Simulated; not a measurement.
# Al2Ag2Te4, PBE: a self-consistent calculation at fixed positions

Program: an electronic-structure code (development build), plane waves with its own PAW datasets. The cell is disordered. It was generated, and needn't be a real material.

## Input

Lengths are in Å, energies in eV and positions fractional. Keys for the starting density, mixing and convergence are left out.

```yaml
crystal:
  lattice:
    - [6.768087, 1.141495, 0.398269]
    - [0.5863, 6.769062, -1.360604]
    - [0.286469, 0.645133, 5.860391]
  atoms:
    - { symbol: Al, position: [0.832174, 0.471169, 0.959522] }
    - { symbol: Al, position: [0.256872, 0.528167, 0.985506] }
    - { symbol: Ag, position: [0.533055, 0.098247, 0.038969] }
    - { symbol: Ag, position: [0.088219, 0.676096, 0.524699] }
    - { symbol: Te, position: [0.541532, 0.716106, 0.64695] }
    - { symbol: Te, position: [0.177469, 0.178439, 0.574033] }
    - { symbol: Te, position: [0.085044, 0.99614, 0.06291] }
    - { symbol: Te, position: [0.734054, 0.097404, 0.510353] }
kpoints:
  mp_grid: { grid: [3, 3, 3], shift: [0.0, 0.5, 0.0] }
magnetization:
  spin_polarized: false
scf:
  occupations: { method: fermi_dirac }
  lower_state_search: "off"
hamiltonian:
  pseudopotentials: { kind: paw }
  xc: pbe
basis:
  ecutwfc: 420
```

## Result

- Free energy: -44172.3298 eV per cell, -5521.5412 eV per atom (its zero depends on the PAW datasets)
- Energy extrapolated to zero smearing: -44172.2440 eV per cell
- Valence electrons: 108
- k-points at the start of the run: 14
- Spin: not polarised

Electrons near each atom are the smooth valence density's integral over a sphere (radii in Å: Al 1.40, Ag 1.40, Te 1.40). The spheres may overlap, only waves up to 11 Å⁻¹ are summed, and the values aren't ionic charges.

| Atom | Electrons |
|---|---|
| Al 1 | 1.56 |
| Al 2 | 1.59 |
| Ag 3 | 17.78 |
| Ag 4 | 17.78 |
| Te 5 | 13.91 |
| Te 6 | 13.89 |
| Te 7 | 13.89 |
| Te 8 | 13.87 |

Long-wave Fourier components of the smooth valence density, as the integral over the cell of the density times exp(-iG·r), in electrons:

| h k l | d, Å | Re | Im |
|---|---|---|---|
| 0 1 0 | 6.690 | 31.0 | -1.21 |
| 1 0 0 | 6.611 | 1.97 | -7.98 |
| 0 0 1 | 5.817 | -18.0 | 11.7 |
| 1 1 0 | 5.420 | -0.72 | 10.1 |
| 1 0 1 | 4.727 | -13.1 | -4.44 |
| 0 1 -1 | 4.669 | 23.4 | -4.30 |
| 1 -1 0 | 4.211 | -8.28 | -0.46 |
| 0 1 1 | 4.156 | 6.61 | -20.4 |
| 1 0 -1 | 4.079 | -14.8 | 6.03 |
| 1 1 1 | 4.019 | 10.0 | -8.66 |
| 1 1 -1 | 3.915 | -11.7 | 0.39 |
| 1 -1 1 | 3.720 | -9.29 | -11.4 |
| 0 2 0 | 3.345 | -4.45 | -44.9 |
| 1 2 0 | 3.336 | 3.90 | 12.1 |

This state isn't known to be the ground state.
